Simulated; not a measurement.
# Eu3Pt7B2, r2SCAN: a self-consistent calculation at fixed positions

Program: an electronic-structure code (development build), plane waves with its own PAW datasets. The cell is strained, with displaced atoms. It was generated, and needn't be a real material.

## Input

Lengths are in Å, energies in eV and positions fractional. Keys for the starting density, mixing and convergence are left out.

```yaml
crystal:
  lattice:
    - [5.499844, -0.084145, -0.002777]
    - [-2.822794, 4.798371, 0.126322]
    - [-2.778033, 1.825965, 7.782886]
  atoms:
    - { symbol: Eu, position: [0.121545, 0.798965, 0.453469] }
    - { symbol: Eu, position: [0.837675, 0.123692, 0.59041] }
    - { symbol: Eu, position: [0.99937, 0.029865, 0.01599] }
    - { symbol: Pt, position: [0.572419, 0.418675, 0.198279] }
    - { symbol: Pt, position: [0.56635, 0.978935, 0.181526] }
    - { symbol: Pt, position: [0.037681, 0.379787, 0.207688] }
    - { symbol: Pt, position: [0.4798, 0.560179, 0.862599] }
    - { symbol: Pt, position: [0.924642, 0.543091, 0.813145] }
    - { symbol: Pt, position: [0.38228, 0.067001, 0.796503] }
    - { symbol: Pt, position: [0.484801, 0.532689, 0.472958] }
    - { symbol: B, position: [0.357107, 0.634924, 0.983539] }
    - { symbol: B, position: [0.657067, 0.3297, 0.008368] }
kpoints:
  mp_grid: { grid: [4, 4, 3], shift: [0.5, 0.0, 0.5] }
magnetization:
  spin_polarized: false
scf:
  occupations: { method: fermi_dirac }
  lower_state_search: standard
hamiltonian:
  pseudopotentials: { kind: paw }
  xc: r2scan
basis:
  ecutwfc: 500
```

## Result

- Free energy: -114394.5625 eV per cell, -9532.8802 eV per atom (its zero depends on the PAW datasets)
- Energy extrapolated to zero smearing: -114394.3570 eV per cell
- Valence electrons: 183
- k-points at the start of the run: 24
- Spin: not polarised

Electrons near each atom are the smooth valence density's integral over a sphere (radii in Å: Eu 1.40, Pt 1.40, B 1.15). The spheres may overlap, only waves up to 11 Å⁻¹ are summed, and the values aren't ionic charges.

| Atom | Electrons |
|---|---|
| Eu 1 | 14.75 |
| Eu 2 | 14.74 |
| Eu 3 | 14.89 |
| Pt 4 | 17.45 |
| Pt 5 | 17.55 |
| Pt 6 | 17.32 |
| Pt 7 | 18.00 |
| Pt 8 | 17.25 |
| Pt 9 | 17.13 |
| Pt 10 | 16.98 |
| B 11 | 4.07 |
| B 12 | 4.09 |

Long-wave Fourier components of the smooth valence density, as its integral over the cell times exp(-iG·r), in electrons:

| h k l | d, Å | Re | Im |
|---|---|---|---|
| 0 0 1 | 7.732 | 15.1 | -3.39 |
| 1 -1 -1 | 4.747 | -11.0 | -3.43 |
| 1 0 0 | 4.627 | -12.2 | 4.68 |
| 0 1 0 | 4.607 | -13.7 | -8.29 |
| 0 1 1 | 4.478 | -6.38 | -6.89 |
| 1 -1 0 | 4.412 | 0.79 | -0.35 |
| 1 0 -1 | 4.315 | -7.41 | -0.59 |
| 0 0 2 | 3.866 | -10.5 | 3.16 |
| 1 -1 -2 | 3.757 | 7.91 | 1.45 |
| 1 0 1 | 3.697 | 1.09 | 5.74 |
| 0 1 -1 | 3.585 | 8.72 | -12.2 |
| 0 1 2 | 3.408 | -12.7 | -5.33 |
| 1 -1 1 | 3.301 | 14.4 | 0.13 |
| 1 0 -2 | 3.259 | -7.06 | 2.05 |

This state isn't known to be the ground state.
